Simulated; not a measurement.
# H2O4Cd2, r2SCAN: a self-consistent calculation at fixed positions

Program: an electronic-structure code (development build), plane waves with its own PAW datasets. The cell is a known structure type with other elements put in, then strained and with its atoms displaced. It was generated, and needn't be a real material.

## Input

Lengths are in Å, energies in eV and positions fractional. Keys for the starting density, mixing and convergence are left out.

```yaml
crystal:
  lattice:
    - [1.495428, 2.700142, 0.030502]
    - [-1.413297, 2.652724, 0.028867]
    - [0.006665, 0.139803, 11.84332]
  atoms:
    - { symbol: H, position: [0.09477, 0.912118, 0.9989] }
    - { symbol: H, position: [0.048404, 0.966711, 0.501524] }
    - { symbol: O, position: [0.30478, 0.367832, 0.085136] }
    - { symbol: O, position: [0.730661, 0.561114, 0.581831] }
    - { symbol: O, position: [0.309959, 0.351455, 0.428238] }
    - { symbol: O, position: [0.654563, 0.687696, 0.902544] }
    - { symbol: Cd, position: [0.266861, 0.401494, 0.262993] }
    - { symbol: Cd, position: [0.722107, 0.644079, 0.768773] }
kpoints:
  mp_grid: { grid: [7, 7, 2], shift: [0.0, 0.0, 0.5] }
magnetization:
  spin_polarized: false
scf:
  occupations: { method: fermi_dirac }
  lower_state_search: "off"
hamiltonian:
  pseudopotentials: { kind: paw }
  xc: r2scan
total_charge: 1
basis:
  ecutwfc: 500
```

## Result

- Free energy: -18830.1256 eV per cell, -2353.7657 eV per atom (its zero depends on the PAW datasets)
- Energy extrapolated to zero smearing: -18829.9833 eV per cell
- Valence electrons: 65
- k-points at the start of the run: 49
- Spin: not polarised

Electrons near each atom are the smooth valence density's integral over a sphere (radii in Å: H 0.66, O 0.95, Cd 1.40). The spheres may overlap, only waves up to 11 Å⁻¹ are summed, and the values aren't ionic charges.

| Atom | Electrons |
|---|---|
| H 1 | 0.28 |
| H 2 | 0.29 |
| O 3 | 5.27 |
| O 4 | 5.23 |
| O 5 | 5.35 |
| O 6 | 5.78 |
| Cd 7 | 18.87 |
| Cd 8 | 19.81 |

Long-wave Fourier components of the smooth valence density, as its integral over the cell times exp(-iG·r), in electrons:

| h k l | d, Å | Re | Im |
|---|---|---|---|
| 0 0 1 | 11.841 | 0.17 | 0.66 |
| 0 0 2 | 5.920 | -22.0 | 6.95 |
| 0 0 3 | 3.947 | -4.33 | 0.48 |
| 0 0 4 | 2.960 | 16.4 | -10.7 |
| 1 1 0 | 2.675 | -20.8 | 1.22 |
| 1 1 1 | 2.622 | 25.4 | -3.35 |
| 1 1 -1 | 2.596 | -27.4 | 0.60 |
| 1 0 0 | 2.589 | -8.27 | -0.65 |
| 1 0 1 | 2.536 | -31.7 | 0.68 |
| 1 0 -1 | 2.523 | 28.8 | 2.69 |
| 0 1 0 | 2.522 | -26.0 | 1.77 |
| 0 1 1 | 2.471 | -19.6 | 5.80 |
| 0 1 -1 | 2.461 | 22.4 | 1.64 |
| 1 1 2 | 2.459 | 11.1 | -4.90 |

This state isn't known to be the ground state.
